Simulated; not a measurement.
# ReAg2Cl6, PBEsol: a self-consistent calculation at fixed positions

Program: an electronic-structure code (development build), plane waves with its own PAW datasets. The cell is strained, with displaced atoms. It was generated, and needn't be a real material.

## Input

Lengths are in Å, energies in eV and positions fractional. Keys for the starting density, mixing and convergence are left out.

```yaml
crystal:
  lattice:
    - [6.703832, 0.001056, 0.000302]
    - [-3.351002, 5.804131, -0.001763]
    - [-3.351355, 1.932779, 5.686083]
  atoms:
    - { symbol: Re, position: [0.482823, 0.473571, 0.471309] }
    - { symbol: Ag, position: [0.780114, 0.218528, 0.31202] }
    - { symbol: Ag, position: [0.264922, 0.805994, 0.719334] }
    - { symbol: Cl, position: [0.337931, 0.216188, 0.24988] }
    - { symbol: Cl, position: [0.718452, 0.830282, 0.23876] }
    - { symbol: Cl, position: [0.161574, 0.64383, 0.24166] }
    - { symbol: Cl, position: [0.632084, 0.71892, 0.742283] }
    - { symbol: Cl, position: [0.292812, 0.129008, 0.729407] }
    - { symbol: Cl, position: [0.811586, 0.372751, 0.700399] }
kpoints:
  mp_grid: { grid: [4, 4, 3], shift: [0.5, 0.5, 0.5] }
magnetization:
  spin_polarized: false
scf:
  occupations: { method: fermi_dirac }
  lower_state_search: "off"
hamiltonian:
  pseudopotentials: { kind: paw }
  xc: pbesol
basis:
  ecutwfc: 420
```

## Result

- Free energy: -32149.2323 eV per cell, -3572.1369 eV per atom (its zero depends on the PAW datasets)
- Energy extrapolated to zero smearing: -32149.0902 eV per cell
- Valence electrons: 95
- k-points at the start of the run: 24
- Spin: not polarised

Electrons near each atom are the smooth valence density's integral over a sphere (radii in Å: Re 1.40, Ag 1.40, Cl 1.28). The spheres may overlap, only waves up to 11 Å⁻¹ are summed, and the values aren't ionic charges.

| Atom | Electrons |
|---|---|
| Re 1 | 13.66 |
| Ag 2 | 17.77 |
| Ag 3 | 18.09 |
| Cl 4 | 6.18 |
| Cl 5 | 6.19 |
| Cl 6 | 6.17 |
| Cl 7 | 6.13 |
| Cl 8 | 6.46 |
| Cl 9 | 6.29 |

Long-wave Fourier components of the smooth valence density, as its integral over the cell times exp(-iG·r), in electrons:

| h k l | d, Å | Re | Im |
|---|---|---|---|
| 0 0 1 | 5.687 | -23.7 | -1.61 |
| 1 0 0 | 5.496 | -14.9 | -1.58 |
| 0 1 0 | 5.496 | -3.71 | -1.36 |
| 1 -1 -1 | 5.495 | -16.1 | 4.25 |
| 1 0 -1 | 4.800 | -12.2 | 1.67 |
| 1 -1 0 | 4.800 | -13.6 | -2.17 |
| 0 1 1 | 4.798 | -14.0 | 10.1 |
| 0 1 -1 | 3.438 | 28.4 | 2.85 |
| 1 0 1 | 3.437 | 28.1 | -5.87 |
| 1 -1 -2 | 3.436 | 31.4 | 0.73 |
| 1 1 0 | 3.352 | 23.9 | -5.74 |
| 2 -1 -1 | 3.352 | 27.4 | -3.46 |
| 1 -2 -1 | 3.351 | 22.9 | 1.35 |
| 1 0 -2 | 2.942 | 6.37 | 3.56 |

This state isn't known to be the ground state.
